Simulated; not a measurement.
# Mg2In2, r2SCAN: a self-consistent calculation at fixed positions

Program: an electronic-structure code (development build), plane waves with its own PAW datasets. The cell is strained, with displaced atoms. It was generated, and needn't be a real material.

## Input

Lengths are in Å, energies in eV and positions fractional. Keys for the starting density, mixing and convergence are left out.

```yaml
crystal:
  lattice:
    - [4.48797, -0.002147, -0.004357]
    - [-0.002147, 4.492708, -0.002837]
    - [-0.004179, -0.00272, 4.305348]
  atoms:
    - { symbol: Mg, position: [0.996505, 0.535614, 0.504627] }
    - { symbol: Mg, position: [0.49166, 0.012746, 0.47419] }
    - { symbol: In, position: [0.995218, 0.002732, 0.916925] }
    - { symbol: In, position: [0.552994, 0.459019, 0.950635] }
kpoints:
  mp_grid: { grid: [4, 4, 4], shift: [0.0, 0.5, 0.5] }
magnetization:
  spin_polarized: false
scf:
  occupations: { method: cold, width: 0.0264 }
  lower_state_search: "off"
hamiltonian:
  pseudopotentials: { kind: paw }
  xc: r2scan
basis:
  ecutwfc: 500
```

## Result

- Free energy: -15076.4996 eV per cell, -3769.1249 eV per atom (its zero depends on the PAW datasets)
- Energy extrapolated to zero smearing: -15076.4997 eV per cell
- Valence electrons: 46
- k-points at the start of the run: 32
- Spin: not polarised

Electrons near each atom are the smooth valence density's integral over a sphere (radii in Å: Mg 1.40, In 1.40). The spheres may overlap, only waves up to 11 Å⁻¹ are summed, and the values aren't ionic charges.

| Atom | Electrons |
|---|---|
| Mg 1 | 8.95 |
| Mg 2 | 8.91 |
| In 3 | 11.58 |
| In 4 | 11.56 |

Long-wave Fourier components of the smooth valence density, as the integral over the cell of the density times exp(-iG·r), in electrons:

| h k l | d, Å | Re | Im |
|---|---|---|---|
| 0 1 0 | 4.493 | 0.51 | -1.52 |
| 1 0 0 | 4.488 | 0.55 | 3.31 |
| 0 0 1 | 4.305 | 1.54 | 6.79 |
| 1 -1 0 | 3.177 | 0.40 | -6.81 |
| 1 1 0 | 3.174 | 1.60 | 1.16 |
| 0 1 -1 | 3.110 | -1.02 | -3.25 |
| 1 0 -1 | 3.110 | 0.60 | -0.20 |
| 0 1 1 | 3.107 | 0.02 | -2.80 |
| 1 0 1 | 3.104 | -1.32 | 5.84 |
| 1 1 -1 | 2.557 | 24.4 | -7.90 |
| 1 -1 -1 | 2.557 | 22.5 | -6.36 |
| 1 -1 1 | 2.556 | 24.2 | 4.99 |
| 1 1 1 | 2.552 | 24.6 | 4.13 |
| 0 2 0 | 2.246 | 21.9 | -1.11 |

This state isn't known to be the ground state.
